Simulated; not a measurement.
# Cu4Ge2Te6, revPBE: a self-consistent calculation at fixed positions

Program: an electronic-structure code (development build), plane waves with its own PAW datasets. The cell is a known structure type with other elements put in, at an estimated volume. It was generated, and needn't be a real material.

## Input

Lengths are in Å, energies in eV and positions fractional. Keys for the starting density, mixing and convergence are left out.

```yaml
crystal:
  lattice:
    - [7.158977, 0.0, 0.0]
    - [3.579488, -6.271705, 0.0]
    - [2.27307, 0.0, -6.788756]
  atoms:
    - { symbol: Cu, position: [0.91333, 0.17314, 0.50006] }
    - { symbol: Cu, position: [0.08647, 0.82686, 6.0e-05] }
    - { symbol: Cu, position: [0.26812, 0.49354, 0.49537] }
    - { symbol: Cu, position: [0.76166, 0.50646, 0.99537] }
    - { symbol: Ge, position: [0.61403, 0.82826, 0.47698] }
    - { symbol: Ge, position: [0.44229, 0.17174, 0.97698] }
    - { symbol: Te, position: [0.3054, 0.1622, 0.35999] }
    - { symbol: Te, position: [0.4676, 0.8378, 0.85999] }
    - { symbol: Te, position: [0.63438, 0.50884, 0.36828] }
    - { symbol: Te, position: [0.14322, 0.49116, 0.86828] }
    - { symbol: Te, position: [0.9764, 0.8315, 0.37532] }
    - { symbol: Te, position: [0.8079, 0.1685, 0.87532] }
kpoints:
  mp_grid: { grid: [3, 3, 3], shift: [0.0, 0.5, 0.0] }
magnetization:
  spin_polarized: false
scf:
  occupations: { method: cold, width: 0.0604 }
  lower_state_search: "off"
hamiltonian:
  pseudopotentials: { kind: paw }
  xc: revpbe
basis:
  ecutwfc: 420
```

## Result

- Free energy: -77031.4135 eV per cell, -6419.2845 eV per atom (its zero depends on the PAW datasets)
- Energy extrapolated to zero smearing: -77031.4135 eV per cell
- Valence electrons: 200
- k-points at the start of the run: 10
- Spin: not polarised

Electrons near each atom are the smooth valence density's integral over a sphere (radii in Å: Cu 1.40, Ge 1.40, Te 1.40). The spheres may overlap, only waves up to 11 Å⁻¹ are summed, and the values aren't ionic charges.

| Atom | Electrons |
|---|---|
| Cu 1 | 18.62 |
| Cu 2 | 18.62 |
| Cu 3 | 18.64 |
| Cu 4 | 18.64 |
| Ge 5 | 13.15 |
| Ge 6 | 13.15 |
| Te 7 | 14.28 |
| Te 8 | 14.28 |
| Te 9 | 14.36 |
| Te 10 | 14.36 |
| Te 11 | 14.35 |
| Te 12 | 14.35 |

Long-wave Fourier components of the smooth valence density, as its integral over the cell times exp(-iG·r), in electrons:

| h k l | d, Å | Re | Im |
|---|---|---|---|
| 0 1 0 | 6.272 | -6.79 | 0.00 |
| 1 0 0 | 5.970 | 8.32 | 2.60 |
| 1 1 0 | 5.970 | 8.32 | 2.60 |
| 1 0 1 | 5.272 | 2.13 | 4.21 |
| 1 1 1 | 5.272 | -2.13 | -4.21 |
| 0 1 1 | 4.607 | 2.97 | 8.08 |
| 0 1 -1 | 4.607 | -2.97 | 8.08 |
| 1 0 -1 | 3.967 | 0.52 | 4.46 |
| 1 1 -1 | 3.967 | -0.52 | -4.46 |
| 1 -1 0 | 3.560 | 1.39 | -0.01 |
| 1 2 0 | 3.560 | 1.39 | -0.01 |
| 0 0 2 | 3.394 | 75.5 | 69.3 |
| 2 1 0 | 3.394 | 91.1 | 48.4 |
| 1 -1 1 | 3.394 | -64.5 | -79.0 |

This state isn't known to be the ground state.
